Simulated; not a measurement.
# F6KAgRb2, r2SCAN: a self-consistent calculation at fixed positions

Program: an electronic-structure code (development build), plane waves with its own PAW datasets. The cell is a known structure type with other elements put in, at an estimated volume. It was generated, and needn't be a real material.

## Input

Lengths are in Å, energies in eV and positions fractional. Keys for the starting density, mixing and convergence are left out.

```yaml
crystal:
  lattice:
    - [0.0, 4.607885, 4.607885]
    - [4.607885, 0.0, 4.607885]
    - [4.607885, 4.607885, 0.0]
  atoms:
    - { symbol: F, position: [0.77, 0.23, 0.23] }
    - { symbol: F, position: [0.23, 0.77, 0.23] }
    - { symbol: F, position: [0.23, 0.77, 0.77] }
    - { symbol: F, position: [0.77, 0.23, 0.77] }
    - { symbol: F, position: [0.23, 0.23, 0.77] }
    - { symbol: F, position: [0.77, 0.77, 0.23] }
    - { symbol: K, position: [0.5, 0.5, 0.5] }
    - { symbol: Ag, position: [0.0, 0.0, 0.0] }
    - { symbol: Rb, position: [0.25, 0.25, 0.25] }
    - { symbol: Rb, position: [0.75, 0.75, 0.75] }
kpoints:
  mp_grid: { grid: [4, 4, 4], shift: [0.0, 0.0, 0.0] }
magnetization:
  spin_polarized: false
scf:
  occupations: { method: gaussian, width: 0.0252 }
  lower_state_search: "off"
hamiltonian:
  pseudopotentials: { kind: paw }
  xc: r2scan
basis:
  ecutwfc: 500
```

## Result

- Free energy: -20566.0614 eV per cell, -2056.6061 eV per atom (its zero depends on the PAW datasets)
- Energy extrapolated to zero smearing: -20566.0573 eV per cell
- Valence electrons: 88
- k-points at the start of the run: 8
- Spin: not polarised

Electrons near each atom are the smooth valence density's integral over a sphere (radii in Å: F 0.96, K 1.40, Ag 1.40, Rb 1.40). The spheres may overlap, only waves up to 11 Å⁻¹ are summed, and the values aren't ionic charges.

| Atom | Electrons |
|---|---|
| F 1 | 6.67 |
| F 2 | 6.67 |
| F 3 | 6.67 |
| F 4 | 6.67 |
| F 5 | 6.67 |
| F 6 | 6.67 |
| K 7 | 7.93 |
| Ag 8 | 17.99 |
| Rb 9 | 7.43 |
| Rb 10 | 7.43 |

Long-wave Fourier components of the smooth valence density, as its integral over the cell times exp(-iG·r), in electrons:

| h k l | d, Å | Re | Im |
|---|---|---|---|
| 0 0 1 | 5.321 | 14.0 | 0.00 |
| 0 1 0 | 5.321 | 14.0 | 0.00 |
| 1 0 0 | 5.321 | 14.0 | 0.00 |
| 1 1 1 | 5.321 | 14.0 | 0.00 |
| 0 1 1 | 4.608 | 23.2 | 0.00 |
| 1 0 1 | 4.608 | 23.2 | 0.00 |
| 1 1 0 | 4.608 | 23.2 | 0.00 |
| 1 2 1 | 3.258 | 16.9 | 0.00 |
| 2 1 1 | 3.258 | 16.9 | 0.00 |
| 0 1 -1 | 3.258 | 16.9 | 0.00 |
| 1 0 -1 | 3.258 | 16.9 | 0.00 |
| 1 1 2 | 3.258 | 16.9 | 0.00 |
| 1 -1 0 | 3.258 | 16.9 | 0.00 |
| 0 1 2 | 2.779 | 5.79 | 0.00 |

This state isn't known to be the ground state.
